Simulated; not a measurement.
# Cs4Pd2C4, PBE: a self-consistent calculation at fixed positions

Program: an electronic-structure code (development build), plane waves with its own PAW datasets. The cell is disordered. It was generated, and needn't be a real material.

## Input

Lengths are in Å, energies in eV and positions fractional. Keys for the starting density, mixing and convergence are left out.

```yaml
crystal:
  lattice:
    - [5.539735, -0.383899, -0.095594]
    - [0.077105, 8.152598, 0.617954]
    - [-0.097645, 0.062256, 6.500856]
  atoms:
    - { symbol: Cs, position: [0.86561, 0.915107, 0.518572] }
    - { symbol: Cs, position: [0.403477, 0.254606, 0.437623] }
    - { symbol: Cs, position: [0.568468, 0.03226, 0.984335] }
    - { symbol: Cs, position: [0.192864, 0.656513, 0.183546] }
    - { symbol: Pd, position: [0.987446, 0.348328, 0.944198] }
    - { symbol: Pd, position: [0.881788, 0.47744, 0.569423] }
    - { symbol: C, position: [0.031433, 0.123015, 0.165668] }
    - { symbol: C, position: [0.366927, 0.914416, 0.603463] }
    - { symbol: C, position: [0.431909, 0.356345, 0.845213] }
    - { symbol: C, position: [0.060995, 0.965354, 0.933976] }
kpoints:
  mp_grid: { grid: [3, 3, 3], shift: [0.0, 0.5, 0.5] }
magnetization:
  spin_polarized: false
scf:
  occupations: { method: fermi_dirac }
  lower_state_search: "off"
hamiltonian:
  pseudopotentials: { kind: paw }
  xc: pbe
basis:
  ecutwfc: 420
```

## Result

- Free energy: -37610.9887 eV per cell, -3761.0989 eV per atom (its zero depends on the PAW datasets)
- Energy extrapolated to zero smearing: -37610.7941 eV per cell
- Valence electrons: 88
- k-points at the start of the run: 14
- Spin: not polarised

Electrons near each atom are the smooth valence density's integral over a sphere (radii in Å: Cs 1.40, Pd 1.40, C 1.06). The spheres may overlap, only waves up to 11 Å⁻¹ are summed, and the values aren't ionic charges.

| Atom | Electrons |
|---|---|
| Cs 1 | 6.73 |
| Cs 2 | 6.72 |
| Cs 3 | 6.75 |
| Cs 4 | 6.70 |
| Pd 5 | 17.04 |
| Pd 6 | 17.07 |
| C 7 | 3.23 |
| C 8 | 3.15 |
| C 9 | 3.06 |
| C 10 | 3.16 |

Long-wave Fourier components of the smooth valence density, as its integral over the cell times exp(-iG·r), in electrons:

| h k l | d, Å | Re | Im |
|---|---|---|---|
| 0 1 0 | 8.133 | -9.74 | -18.0 |
| 0 0 1 | 6.476 | 1.17 | 8.79 |
| 1 0 0 | 5.541 | 23.9 | 3.68 |
| 0 1 1 | 5.285 | 11.8 | -16.1 |
| 0 1 -1 | 4.872 | -0.04 | -3.74 |
| 1 -1 0 | 4.709 | -19.1 | 0.15 |
| 1 1 0 | 4.460 | -14.7 | -10.2 |
| 1 0 -1 | 4.269 | 12.9 | -13.1 |
| 1 0 1 | 4.154 | -3.30 | -4.56 |
| 0 2 0 | 4.066 | 12.6 | 19.3 |
| 1 -1 -1 | 3.946 | -6.53 | 25.2 |
| 1 1 1 | 3.714 | 14.1 | -10.4 |
| 1 -1 1 | 3.685 | -0.76 | 13.5 |
| 1 1 -1 | 3.634 | -5.36 | 4.96 |

This state isn't known to be the ground state.
